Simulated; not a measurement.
# Si2Os2TbCeP2O6H2, r2SCAN: a self-consistent calculation at fixed positions

Program: an electronic-structure code (development build), plane waves with its own PAW datasets. The cell is a stack of two films. It was generated, and needn't be a real material.

## Input

Lengths are in Å, energies in eV and positions fractional. Keys for the starting density, mixing and convergence are left out.

```yaml
crystal:
  lattice:
    - [5.450683, -0.068327, -0.01125]
    - [-0.069834, 5.550515, -0.06046]
    - [-0.016611, -0.087344, 8.305871]
  atoms:
    - { symbol: Si, position: [0.80493, 0.673159, 0.196873] }
    - { symbol: Si, position: [0.424528, 0.190715, 0.055027] }
    - { symbol: Os, position: [0.485103, 0.927383, 0.272856] }
    - { symbol: Os, position: [0.482842, 0.419348, 0.275564] }
    - { symbol: Tb, position: [0.006396, 0.181596, 0.268182] }
    - { symbol: Ce, position: [0.136072, 0.407012, 0.632099] }
    - { symbol: P, position: [0.812386, 0.904127, 0.44432] }
    - { symbol: P, position: [0.426348, 0.88947, 0.829209] }
    - { symbol: O, position: [0.897585, 0.119887, 0.520557] }
    - { symbol: O, position: [0.922734, 0.664482, 0.538959] }
    - { symbol: O, position: [0.888934, 0.402606, 0.849576] }
    - { symbol: O, position: [0.358633, 0.119772, 0.74233] }
    - { symbol: O, position: [0.3455, 0.684004, 0.748167] }
    - { symbol: O, position: [0.345951, 0.424109, 0.420623] }
    - { symbol: H, position: [0.586357, 0.908955, 0.442211] }
    - { symbol: H, position: [0.682076, 0.911881, 0.827179] }
kpoints:
  mp_grid: { grid: [4, 3, 2], shift: [0.5, 0.5, 0.5] }
magnetization:
  spin_polarized: false
scf:
  occupations: { method: fermi_dirac }
  lower_state_search: standard
hamiltonian:
  pseudopotentials: { kind: paw }
  xc: r2scan
basis:
  ecutwfc: 500
```

## Result

- Free energy: -45563.7432 eV per cell, -2847.7339 eV per atom (its zero depends on the PAW datasets)
- Energy extrapolated to zero smearing: -45563.6159 eV per cell
- Valence electrons: 119
- k-points at the start of the run: 12
- Spin: not polarised

Electrons near each atom are the smooth valence density's integral over a sphere (radii in Å: Si 1.40, Os 1.40, Tb 1.40, Ce 1.40, P 1.39, O 0.95, H 0.66). The spheres may overlap, only waves up to 11 Å⁻¹ are summed, and the values aren't ionic charges.

| Atom | Electrons |
|---|---|
| Si 1 | 3.58 |
| Si 2 | 3.61 |
| Os 3 | 15.38 |
| Os 4 | 17.10 |
| Tb 5 | 17.14 |
| Ce 6 | 9.81 |
| P 7 | 8.25 |
| P 8 | 8.25 |
| O 9 | 6.14 |
| O 10 | 5.85 |
| O 11 | 5.44 |
| O 12 | 5.92 |
| O 13 | 6.15 |
| O 14 | 6.63 |
| H 15 | 1.10 |
| H 16 | 0.77 |

Long-wave Fourier components of the smooth valence density, as its integral over the cell times exp(-iG·r), in electrons:

| h k l | d, Å | Re | Im |
|---|---|---|---|
| 0 0 1 | 8.304 | -24.8 | -24.7 |
| 0 1 0 | 5.548 | 0.12 | -18.2 |
| 1 0 0 | 5.449 | -5.41 | -9.19 |
| 0 1 -1 | 4.660 | 13.9 | 10.9 |
| 0 1 1 | 4.568 | -8.82 | -7.04 |
| 1 0 -1 | 4.565 | -15.5 | -9.46 |
| 1 0 1 | 4.547 | -1.35 | 11.7 |
| 0 0 2 | 4.152 | -36.2 | 11.0 |
| 1 -1 0 | 3.938 | 3.35 | 19.7 |
| 1 1 0 | 3.840 | -7.58 | -8.31 |
| 1 -1 1 | 3.575 | -1.85 | -28.1 |
| 1 -1 -1 | 3.542 | -17.1 | 7.70 |
| 1 1 -1 | 3.509 | 2.95 | -1.19 |
| 1 1 1 | 3.462 | -2.79 | -19.7 |

This state isn't known to be the ground state.
